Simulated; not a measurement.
# S4Cu4Cd4I4, r2SCAN: a self-consistent calculation at fixed positions

Program: an electronic-structure code (development build), plane waves with its own PAW datasets. The cell is a known structure type with other elements put in, at an estimated volume. It was generated, and needn't be a real material.

## Input

Lengths are in Å, energies in eV and positions fractional. Keys for the starting density, mixing and convergence are left out.

```yaml
crystal:
  lattice:
    - [7.137323, 0.0, 0.0]
    - [0.0, 8.29206, 0.0]
    - [0.0, 0.0, 6.949012]
  atoms:
    - { symbol: S, position: [0.1095, 0.1548, 0.3008] }
    - { symbol: S, position: [0.8905, 0.8452, 0.8008] }
    - { symbol: S, position: [0.3905, 0.6548, 0.8008] }
    - { symbol: S, position: [0.6095, 0.3452, 0.3008] }
    - { symbol: Cu, position: [0.4189, 0.1336, 0.3874] }
    - { symbol: Cu, position: [0.5811, 0.8664, 0.8874] }
    - { symbol: Cu, position: [0.0811, 0.6336, 0.8874] }
    - { symbol: Cu, position: [0.9189, 0.3664, 0.3874] }
    - { symbol: Cd, position: [0.0283, 0.0423, 0.0] }
    - { symbol: Cd, position: [0.9717, 0.9577, 0.5] }
    - { symbol: Cd, position: [0.4717, 0.5423, 0.5] }
    - { symbol: Cd, position: [0.5283, 0.4577, 0.0] }
    - { symbol: I, position: [0.4069, 0.1287, 0.7765] }
    - { symbol: I, position: [0.5931, 0.8713, 0.2765] }
    - { symbol: I, position: [0.0931, 0.6287, 0.2765] }
    - { symbol: I, position: [0.9069, 0.3713, 0.7765] }
kpoints:
  mp_grid: { grid: [3, 2, 3], shift: [0.5, 0.5, 0.5] }
magnetization:
  spin_polarized: false
scf:
  occupations: { method: cold, width: 0.2611 }
  lower_state_search: "off"
hamiltonian:
  pseudopotentials: { kind: paw }
  xc: r2scan
basis:
  ecutwfc: 500
```

## Result

- Free energy: -93340.3337 eV per cell, -5833.7709 eV per atom (its zero depends on the PAW datasets)
- Energy extrapolated to zero smearing: -93340.3337 eV per cell
- Valence electrons: 248
- k-points at the start of the run: 4
- Spin: not polarised

Electrons near each atom are the smooth valence density's integral over a sphere (radii in Å: S 1.32, Cu 1.40, Cd 1.40, I 1.40). The spheres may overlap, only waves up to 11 Å⁻¹ are summed, and the values aren't ionic charges.

| Atom | Electrons |
|---|---|
| S 1 | 5.53 |
| S 2 | 5.53 |
| S 3 | 5.53 |
| S 4 | 5.53 |
| Cu 5 | 18.58 |
| Cu 6 | 18.58 |
| Cu 7 | 18.58 |
| Cu 8 | 18.58 |
| Cd 9 | 18.77 |
| Cd 10 | 18.77 |
| Cd 11 | 18.77 |
| Cd 12 | 18.77 |
| I 13 | 15.16 |
| I 14 | 15.16 |
| I 15 | 15.16 |
| I 16 | 15.16 |

Long-wave Fourier components of the smooth valence density, as its integral over the cell times exp(-iG·r), in electrons:

| h k l | d, Å | Re | Im |
|---|---|---|---|
| 1 1 0 | 5.409 | 0.78 | 0.00 |
| 1 -1 0 | 5.409 | 0.78 | 0.00 |
| 0 1 1 | 5.326 | -7.78 | 19.0 |
| 0 1 -1 | 5.326 | 7.78 | 19.0 |
| 1 1 1 | 4.269 | -0.14 | 3.93 |
| 1 1 -1 | 4.269 | 0.14 | 3.93 |
| 1 -1 1 | 4.269 | -0.14 | 3.93 |
| 1 -1 -1 | 4.269 | 0.14 | 3.93 |
| 0 2 0 | 4.146 | 39.6 | 0.00 |
| 1 2 0 | 3.585 | -69.4 | 0.00 |
| 1 -2 0 | 3.585 | 69.4 | 0.00 |
| 2 0 0 | 3.569 | 109 | 0.00 |
| 0 0 2 | 3.474 | 14.5 | 83.9 |
| 2 1 0 | 3.278 | 52.3 | 0.00 |

This state isn't known to be the ground state.
